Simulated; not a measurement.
# BiOs3, r2SCAN: a self-consistent calculation at fixed positions

Program: an electronic-structure code (development build), plane waves with its own PAW datasets. The cell is a known structure type with other elements put in, at an estimated volume. It was generated, and needn't be a real material.

## Input

Lengths are in Å, energies in eV and positions fractional. Keys for the starting density, mixing and convergence are left out.

```yaml
crystal:
  lattice:
    - [0.0, 2.98488838, 2.98488838]
    - [2.98488838, 0.0, 2.98488838]
    - [2.98488838, 2.98488838, 0.0]
  atoms:
    - { symbol: Bi, position: [0.0, 0.0, 0.0] }
    - { symbol: Os, position: [0.5, 0.5, 0.5] }
    - { symbol: Os, position: [0.25, 0.25, 0.25] }
    - { symbol: Os, position: [0.75, 0.75, 0.75] }
kpoints:
  mp_grid: { grid: [5, 5, 5], shift: [0.0, 0.0, 0.0] }
magnetization:
  spin_polarized: false
scf:
  occupations: { method: fermi_dirac }
  lower_state_search: "off"
hamiltonian:
  pseudopotentials: { kind: paw }
  xc: r2scan
basis:
  ecutwfc: 500
```

## Result

- Free energy: -46595.7497 eV per cell, -11648.9374 eV per atom (its zero depends on the PAW datasets)
- Energy extrapolated to zero smearing: -46595.6744 eV per cell
- Valence electrons: 63
- k-points at the start of the run: 10
- Spin: not polarised

Electrons near each atom are the smooth valence density's integral over a sphere (radii in Å: Bi 1.40, Os 1.40). The spheres may overlap, only waves up to 11 Å⁻¹ are summed, and the values aren't ionic charges.

| Atom | Electrons |
|---|---|
| Bi 1 | 13.78 |
| Os 2 | 15.66 |
| Os 3 | 15.61 |
| Os 4 | 15.61 |

Long-wave Fourier components of the smooth valence density, as its integral over the cell times exp(-iG·r), in electrons:

| h k l | d, Å | Re | Im |
|---|---|---|---|
| 1 1 1 | 3.447 | -1.40 | 0.00 |
| 0 0 1 | 3.447 | -1.40 | 0.00 |
| 0 1 0 | 3.447 | -1.40 | 0.00 |
| 1 0 0 | 3.447 | -1.40 | 0.00 |
| 0 1 1 | 2.985 | -1.22 | 0.00 |
| 1 0 1 | 2.985 | -1.22 | 0.00 |
| 1 1 0 | 2.985 | -1.22 | 0.00 |
| 0 1 -1 | 2.111 | 21.8 | 0.00 |
| 1 0 -1 | 2.111 | 21.8 | 0.00 |
| 1 1 2 | 2.111 | 21.8 | 0.00 |
| 1 2 1 | 2.111 | 21.8 | 0.00 |
| 1 -1 0 | 2.111 | 21.8 | 0.00 |
| 2 1 1 | 2.111 | 21.8 | 0.00 |
| 0 2 1 | 1.800 | -0.59 | 0.00 |

This state isn't known to be the ground state.
